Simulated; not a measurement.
# Zr3In, r2SCAN: a self-consistent calculation at fixed positions

Program: an electronic-structure code (development build), plane waves with its own PAW datasets. The cell matches entry 1539279 of the Crystallography Open Database, at 1.027 times its volume per atom.

## Input

Lengths are in Å, energies in eV and positions fractional. Keys for the starting density, mixing and convergence are left out.

```yaml
crystal:
  lattice:
    - [4.50016, 0.0, 0.0]
    - [0.0, 4.50016, 0.0]
    - [0.0, 0.0, 4.50016]
  atoms:
    - { symbol: Zr, position: [0.0, 0.5, 0.5] }
    - { symbol: Zr, position: [0.5, 0.0, 0.5] }
    - { symbol: Zr, position: [0.5, 0.5, 0.0] }
    - { symbol: In, position: [0.0, 0.0, 0.0] }
kpoints:
  mp_grid: { grid: [4, 4, 4], shift: [0.0, 0.0, 0.0] }
magnetization:
  spin_polarized: false
scf:
  occupations: { method: tetrahedron }
  lower_state_search: "off"
hamiltonian:
  pseudopotentials: { kind: paw }
  xc: r2scan
basis:
  ecutwfc: 500
```

## Result

- Free energy: -18198.1226 eV per cell, -4549.5306 eV per atom (its zero depends on the PAW datasets)
- Valence electrons: 49
- k-points at the start of the run: 10
- Spin: not polarised

Electrons near each atom are the smooth valence density's integral over a sphere (radii in Å: Zr 1.40, In 1.40). The spheres may overlap, only waves up to 11 Å⁻¹ are summed, and the values aren't ionic charges.

| Atom | Electrons |
|---|---|
| Zr 1 | 10.02 |
| Zr 2 | 10.02 |
| Zr 3 | 10.02 |
| In 4 | 11.65 |

Long-wave Fourier components of the smooth valence density, as its integral over the cell times exp(-iG·r), in electrons:

| h k l | d, Å | Re | Im |
|---|---|---|---|
| 0 0 1 | 4.500 | 1.45 | 0.00 |
| 0 1 0 | 4.500 | 1.45 | 0.00 |
| 1 0 0 | 4.500 | 1.45 | 0.00 |
| 0 1 1 | 3.182 | 1.77 | 0.00 |
| 0 1 -1 | 3.182 | 1.77 | 0.00 |
| 1 0 1 | 3.182 | 1.77 | 0.00 |
| 1 0 -1 | 3.182 | 1.77 | 0.00 |
| 1 1 0 | 3.182 | 1.77 | 0.00 |
| 1 -1 0 | 3.182 | 1.77 | 0.00 |
| 1 1 1 | 2.598 | 21.1 | 0.00 |
| 1 1 -1 | 2.598 | 21.1 | 0.00 |
| 1 -1 1 | 2.598 | 21.1 | 0.00 |
| 1 -1 -1 | 2.598 | 21.1 | 0.00 |
| 0 0 2 | 2.250 | 17.3 | 0.00 |

This state isn't known to be the ground state.
